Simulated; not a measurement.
# Cu2Sc2O4, LC-ωPBE: a self-consistent calculation at fixed positions

Program: an electronic-structure code (development build), plane waves with its own PAW datasets. The cell matches entry 4000166 of the Crystallography Open Database, at 0.966 times its volume per atom.

## Input

Lengths are in Å, energies in eV and positions fractional. Keys for the starting density, mixing and convergence are left out.

```yaml
crystal:
  lattice:
    - [3.1990282, 0.0, 0.0]
    - [-1.5995141, 2.77044127, 0.0]
    - [0.0, 0.0, 11.29353745]
  atoms:
    - { symbol: Cu, position: [0.3333, 0.6667, 0.25] }
    - { symbol: Cu, position: [0.6666, 0.3333, 0.75] }
    - { symbol: Sc, position: [0.0, 0.0, 0.0] }
    - { symbol: Sc, position: [0.0, 0.0, 0.5] }
    - { symbol: O, position: [0.3333, 0.6667, 0.08984] }
    - { symbol: O, position: [0.6666, 0.3333, 0.58984] }
    - { symbol: O, position: [0.3333, 0.6667, 0.41016] }
    - { symbol: O, position: [0.6667, 0.3334, 0.91016] }
kpoints:
  mp_grid: { grid: [4, 4, 1], shift: [0, 0, 0] }
magnetization:
  spin_polarized: false
scf:
  occupations: { method: fermi_dirac }
hamiltonian:
  pseudopotentials: { kind: paw }
  xc: lc_wpbe
basis:
  ecutwfc: 420
```

## Result

The hybrid ran on the mesh above. Its free energy and density were then corrected to a 6×6×2 mesh, by adding the change that a PBE run showed between the two meshes.

- Free energy: -19808.6832 eV per cell, -2476.0854 eV per atom (its zero depends on the PAW datasets)
- Valence electrons: 84
- k-points at the start of the run: 10
- Spin: not polarised

Electrons near each atom are the smooth valence density's integral over a sphere (radii in Å: Cu 1.40, Sc 1.40, O 0.95). The spheres may overlap, only waves up to 11 Å⁻¹ are summed, and the values aren't ionic charges.

| Atom | Electrons |
|---|---|
| Cu 1 | 19.16 |
| Cu 2 | 19.16 |
| Sc 3 | 9.94 |
| Sc 4 | 9.94 |
| O 5 | 5.85 |
| O 6 | 5.85 |
| O 7 | 5.85 |
| O 8 | 5.85 |

Long-wave Fourier components of the smooth valence density, as its integral over the cell times exp(-iG·r), in electrons:

| h k l | d, Å | Re | Im |
|---|---|---|---|
| 0 0 2 | 5.647 | -7.29 | 0.00 |
| 0 0 4 | 2.823 | 29.3 | 0.00 |
| 0 1 0 | 2.770 | -11.0 | 0.00 |
| 1 0 0 | 2.770 | -11.1 | -0.01 |
| 1 -1 0 | 2.770 | -11.1 | -0.01 |
| 0 1 1 | 2.691 | 31.7 | 0.00 |
| 0 1 -1 | 2.691 | -31.7 | 0.00 |
| 1 0 1 | 2.691 | -31.7 | -0.01 |
| 1 0 -1 | 2.691 | 31.7 | 0.01 |
| 1 -1 1 | 2.691 | 31.7 | 0.01 |
| 1 -1 -1 | 2.691 | -31.7 | -0.01 |
| 0 1 2 | 2.487 | 20.3 | 0.00 |
| 0 1 -2 | 2.487 | 20.3 | 0.00 |
| 1 0 2 | 2.487 | 20.3 | 0.01 |

This state isn't known to be the ground state.
